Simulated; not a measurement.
# SnK2Cl6, PBE with spin-orbit coupling: a self-consistent calculation at fixed positions

Program: an electronic-structure code (development build), plane waves with its own PAW datasets. The cell is a known structure type with other elements put in, at an estimated volume. It was generated, and needn't be a real material.

## Input

Lengths are in Å, energies in eV and positions fractional. Keys for the starting density, mixing and convergence are left out.

```yaml
crystal:
  lattice:
    - [0.0, 4.960184, 4.960184]
    - [4.960184, 0.0, 4.960184]
    - [4.960184, 4.960184, 0.0]
  atoms:
    - { symbol: Sn, position: [0.0, 0.0, 0.0] }
    - { symbol: K, position: [0.25, 0.25, 0.25] }
    - { symbol: K, position: [0.75, 0.75, 0.75] }
    - { symbol: Cl, position: [0.76, 0.24, 0.24] }
    - { symbol: Cl, position: [0.24, 0.76, 0.24] }
    - { symbol: Cl, position: [0.24, 0.76, 0.76] }
    - { symbol: Cl, position: [0.76, 0.24, 0.76] }
    - { symbol: Cl, position: [0.24, 0.24, 0.76] }
    - { symbol: Cl, position: [0.76, 0.76, 0.24] }
kpoints:
  mp_grid: { grid: [3, 3, 3], shift: [0.0, 0.0, 0.0] }
magnetization:
  noncollinear: true
  spin_orbit: true
scf:
  occupations: { method: fermi_dirac }
hamiltonian:
  pseudopotentials: { kind: paw_fr }
  xc: pbe
basis:
  ecutwfc: 420
```

## Result

- Free energy: -15591.8304 eV per cell, -1732.4256 eV per atom (its zero depends on the PAW datasets)
- Energy extrapolated to zero smearing: -15591.8304 eV per cell
- Valence electrons: 74
- k-points at the start of the run: 4
- Spin: spinor wavefunctions, with every site's spin moment under 0.01 μB

Electrons near each atom are the smooth valence density's integral over a sphere (radii in Å: Sn 1.40, K 1.40, Cl 1.28). The spheres may overlap, only waves up to 11 Å⁻¹ are summed, and the values aren't ionic charges.

| Atom | Electrons |
|---|---|
| Sn 1 | 12.50 |
| K 2 | 7.78 |
| K 3 | 7.78 |
| Cl 4 | 6.26 |
| Cl 5 | 6.26 |
| Cl 6 | 6.26 |
| Cl 7 | 6.26 |
| Cl 8 | 6.26 |
| Cl 9 | 6.26 |

Long-wave Fourier components of the smooth valence density, as its integral over the cell times exp(-iG·r), in electrons:

| h k l | d, Å | Re | Im |
|---|---|---|---|
| 0 0 1 | 5.728 | 13.7 | 0.00 |
| 0 1 0 | 5.728 | 13.7 | 0.00 |
| 1 0 0 | 5.728 | 13.7 | 0.00 |
| 1 1 1 | 5.728 | 13.7 | 0.00 |
| 0 1 1 | 4.960 | 8.17 | 0.00 |
| 1 0 1 | 4.960 | 8.17 | 0.00 |
| 1 1 0 | 4.960 | 8.17 | 0.00 |
| 0 1 -1 | 3.507 | 11.9 | 0.00 |
| 1 0 -1 | 3.507 | 11.9 | 0.00 |
| 1 1 2 | 3.507 | 11.9 | 0.00 |
| 1 2 1 | 3.507 | 11.9 | 0.00 |
| 1 -1 0 | 3.507 | 11.9 | 0.00 |
| 2 1 1 | 3.507 | 11.9 | 0.00 |
| 0 1 2 | 2.991 | 7.58 | 0.00 |

This state isn't known to be the ground state.
